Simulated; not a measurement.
# Cs4F8O2S2, a composed functional: a self-consistent calculation at fixed positions

Program: an electronic-structure code (development build), plane waves with its own PAW datasets. The cell is a known structure type with other elements put in, then strained and with its atoms displaced. It was generated, and needn't be a real material.

## Input

Lengths are in Å, energies in eV and positions fractional. Keys for the starting density, mixing and convergence are left out.

```yaml
crystal:
  lattice:
    - [6.492717, 0.011842, -0.054244]
    - [3.233411, -6.9763, -0.053893]
    - [0.0581, -0.026225, -6.991024]
  atoms:
    - { symbol: Cs, position: [0.561223, 0.874192, 0.740851] }
    - { symbol: Cs, position: [0.444448, 0.126956, 0.253139] }
    - { symbol: F, position: [0.115802, 0.215956, 0.948386] }
    - { symbol: F, position: [0.888239, 0.778079, 0.448624] }
    - { symbol: F, position: [0.33793, 0.782242, 0.050876] }
    - { symbol: F, position: [0.669372, 0.220386, 0.548253] }
    - { symbol: F, position: [0.897276, 0.779901, 0.061813] }
    - { symbol: F, position: [0.107682, 0.215299, 0.54099] }
    - { symbol: F, position: [0.670181, 0.212351, 0.949684] }
    - { symbol: F, position: [0.320404, 0.783717, 0.449263] }
    - { symbol: Cs, position: [0.239962, 0.516249, 0.749241] }
    - { symbol: Cs, position: [0.766472, 0.483623, 0.259701] }
    - { symbol: O, position: [0.773665, 0.456748, 0.754218] }
    - { symbol: O, position: [0.223273, 0.540168, 0.262857] }
    - { symbol: S, position: [0.89282, 0.212452, 0.755264] }
    - { symbol: S, position: [0.101907, 0.795094, 0.251965] }
kpoints:
  mp_grid: { grid: [3, 3, 3], shift: [0.5, 0.0, 0.5] }
magnetization:
  spin_polarized: false
scf:
  occupations: { method: gaussian, width: 0.2416 }
  lower_state_search: "off"
hamiltonian:
  pseudopotentials: { kind: paw }
  xc: { exchange: { rpw86: 0.75, slater: 0.25 }, correlation: lda }
basis:
  ecutwfc: 420
```

## Result

- Free energy: -32393.8673 eV per cell, -2024.6167 eV per atom (its zero depends on the PAW datasets)
- Energy extrapolated to zero smearing: -32393.8673 eV per cell
- Valence electrons: 116
- k-points at the start of the run: 14
- Spin: not polarised

Electrons near each atom are the smooth valence density's integral over a sphere (radii in Å: Cs 1.40, F 0.96, O 0.95, S 1.32). The spheres may overlap, only waves up to 11 Å⁻¹ are summed, and the values aren't ionic charges.

| Atom | Electrons |
|---|---|
| Cs 1 | 6.70 |
| Cs 2 | 6.70 |
| F 3 | 6.64 |
| F 4 | 6.66 |
| F 5 | 6.64 |
| F 6 | 6.64 |
| F 7 | 6.66 |
| F 8 | 6.64 |
| F 9 | 6.65 |
| F 10 | 6.65 |
| Cs 11 | 6.69 |
| Cs 12 | 6.69 |
| O 13 | 5.60 |
| O 14 | 5.54 |
| S 15 | 5.38 |
| S 16 | 5.32 |

Long-wave Fourier components of the smooth valence density, as its integral over the cell times exp(-iG·r), in electrons:

| h k l | d, Å | Re | Im |
|---|---|---|---|
| 0 0 1 | 6.990 | -1.56 | -0.98 |
| 0 1 0 | 6.982 | -1.95 | -0.12 |
| 1 0 0 | 5.895 | 5.56 | -0.04 |
| 1 1 0 | 5.878 | 4.36 | 0.29 |
| 0 1 1 | 4.959 | 17.6 | -0.50 |
| 0 1 -1 | 4.921 | -16.5 | -0.18 |
| 1 1 1 | 4.540 | 10.9 | 0.27 |
| 1 0 1 | 4.533 | -10.4 | -0.90 |
| 1 0 -1 | 4.480 | 9.61 | 1.02 |
| 1 1 -1 | 4.459 | -10.8 | -0.80 |
| 1 -1 0 | 3.790 | -16.0 | -0.58 |
| 1 2 0 | 3.776 | -14.0 | -0.27 |
| 0 0 2 | 3.495 | 6.99 | 1.60 |
| 0 2 0 | 3.491 | -31.6 | -0.44 |

This state isn't known to be the ground state.
